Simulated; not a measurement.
# YRbSe2, PBE: a self-consistent calculation at fixed positions

Program: an electronic-structure code (development build), plane waves with its own PAW datasets. The cell is a known structure type with other elements put in, then strained and with its atoms displaced. It was generated, and needn't be a real material.

## Input

Lengths are in Å, energies in eV and positions fractional. Keys for the starting density, mixing and convergence are left out.

```yaml
crystal:
  lattice:
    - [4.3007, 0.05206, -0.0485]
    - [-2.105265, 3.595134, 0.038205]
    - [-2.226567, 1.211341, 7.974145]
  atoms:
    - { symbol: "Y", position: [0.525238, 0.500266, 0.525146] }
    - { symbol: Rb, position: [0.97844, 0.961821, 0.012462] }
    - { symbol: Se, position: [0.206303, 0.775045, 0.691007] }
    - { symbol: Se, position: [0.800423, 0.237699, 0.313997] }
kpoints:
  mp_grid: { grid: [5, 5, 3], shift: [0.0, 0.5, 0.0] }
magnetization:
  spin_polarized: false
scf:
  occupations: { method: fermi_dirac }
  lower_state_search: "off"
hamiltonian:
  pseudopotentials: { kind: paw }
  xc: pbe
basis:
  ecutwfc: 420
```

## Result

- Free energy: -18060.9239 eV per cell, -4515.2310 eV per atom (its zero depends on the PAW datasets)
- Energy extrapolated to zero smearing: -18060.9239 eV per cell
- Valence electrons: 52
- k-points at the start of the run: 38
- Spin: not polarised

Electrons near each atom are the smooth valence density's integral over a sphere (radii in Å: Y 1.40, Rb 1.40, Se 1.40). The spheres may overlap, only waves up to 11 Å⁻¹ are summed, and the values aren't ionic charges.

| Atom | Electrons |
|---|---|
| Y 1 | 8.81 |
| Rb 2 | 7.46 |
| Se 3 | 15.19 |
| Se 4 | 15.07 |

Long-wave Fourier components of the smooth valence density, as its integral over the cell times exp(-iG·r), in electrons:

| h k l | d, Å | Re | Im |
|---|---|---|---|
| 0 0 1 | 7.944 | -13.1 | 1.01 |
| 0 0 2 | 3.972 | -6.43 | -2.38 |
| 1 0 0 | 3.683 | 6.11 | 1.55 |
| 1 -1 -1 | 3.628 | -1.78 | -0.15 |
| 1 0 -1 | 3.582 | -13.1 | 1.19 |
| 0 1 0 | 3.575 | 1.60 | 1.12 |
| 1 -1 0 | 3.473 | -11.0 | -1.88 |
| 0 1 1 | 3.472 | -12.2 | 1.12 |
| 1 -1 -2 | 3.150 | 31.0 | 2.16 |
| 1 0 1 | 3.144 | 27.1 | -2.07 |
| 0 1 -1 | 3.083 | 28.9 | 1.69 |
| 1 0 -2 | 2.964 | 8.81 | 0.49 |
| 0 1 2 | 2.894 | 12.2 | 0.97 |
| 1 -1 1 | 2.869 | 14.3 | 0.88 |

This state isn't known to be the ground state.
